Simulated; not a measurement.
# Mn4Ge4Y4, r2SCAN: a self-consistent calculation at fixed positions

Program: an electronic-structure code (development build), plane waves with its own PAW datasets. The cell matches entry 1533963 of the Crystallography Open Database, at 0.988 times its volume per atom.

## Input

Lengths are in Å, energies in eV and positions fractional. Keys for the starting density, mixing and convergence are left out.

```yaml
crystal:
  lattice:
    - [7.015646, 0.0, 0.0]
    - [0.0, 4.091049, 0.0]
    - [0.0, 0.0, 8.138268]
  atoms:
    - { symbol: Mn, position: [0.151, 0.25, 0.053] }
    - { symbol: Mn, position: [0.349, 0.75, 0.553] }
    - { symbol: Mn, position: [0.651, 0.25, 0.447] }
    - { symbol: Mn, position: [0.849, 0.75, 0.947] }
    - { symbol: Ge, position: [0.271, 0.25, 0.369] }
    - { symbol: Ge, position: [0.229, 0.75, 0.869] }
    - { symbol: Ge, position: [0.771, 0.25, 0.131] }
    - { symbol: Ge, position: [0.729, 0.75, 0.631] }
    - { symbol: "Y", position: [0.024, 0.25, 0.683] }
    - { symbol: "Y", position: [0.476, 0.75, 0.183] }
    - { symbol: "Y", position: [0.524, 0.25, 0.817] }
    - { symbol: "Y", position: [0.976, 0.75, 0.317] }
kpoints:
  mp_grid: { grid: [3, 5, 3], shift: [0.0, 0.5, 0.5] }
magnetization:
  spin_polarized: false
scf:
  occupations: { method: gaussian, width: 0.0814 }
  lower_state_search: "off"
hamiltonian:
  pseudopotentials: { kind: paw }
  xc: r2scan
basis:
  ecutwfc: 500
```

## Result

- Free energy: -48267.5408 eV per cell, -4022.2951 eV per atom (its zero depends on the PAW datasets)
- Energy extrapolated to zero smearing: -48267.5104 eV per cell
- Valence electrons: 160
- k-points at the start of the run: 12
- Spin: not polarised

Electrons near each atom are the smooth valence density's integral over a sphere (radii in Å: Mn 1.40, Ge 1.40, Y 1.40). The spheres may overlap, only waves up to 11 Å⁻¹ are summed, and the values aren't ionic charges.

| Atom | Electrons |
|---|---|
| Mn 1 | 14.33 |
| Mn 2 | 14.33 |
| Mn 3 | 14.33 |
| Mn 4 | 14.33 |
| Ge 5 | 13.17 |
| Ge 6 | 13.17 |
| Ge 7 | 13.17 |
| Ge 8 | 13.17 |
| Y 9 | 8.89 |
| Y 10 | 8.89 |
| Y 11 | 8.89 |
| Y 12 | 8.89 |

Long-wave Fourier components of the smooth valence density, as the integral over the cell of the density times exp(-iG·r), in electrons:

| h k l | d, Å | Re | Im |
|---|---|---|---|
| 1 0 1 | 5.314 | 19.9 | 0.00 |
| 1 0 -1 | 5.314 | 19.9 | 0.00 |
| 0 0 2 | 4.069 | 16.2 | 0.00 |
| 0 1 1 | 3.655 | -23.4 | 0.00 |
| 0 1 -1 | 3.655 | 23.4 | 0.00 |
| 1 0 2 | 3.520 | 16.2 | 0.00 |
| 1 0 -2 | 3.520 | -16.2 | 0.00 |
| 2 0 0 | 3.508 | -31.9 | 0.00 |
| 1 1 1 | 3.242 | -4.90 | 0.00 |
| 1 1 -1 | 3.242 | -4.90 | 0.00 |
| 1 -1 1 | 3.242 | 4.90 | 0.00 |
| 1 -1 -1 | 3.242 | 4.90 | 0.00 |
| 2 0 1 | 3.221 | 0.55 | 0.00 |
| 2 0 -1 | 3.221 | -0.55 | 0.00 |

This state isn't known to be the ground state. Spin polarisation was switched off, and a magnetic state may lie much lower.
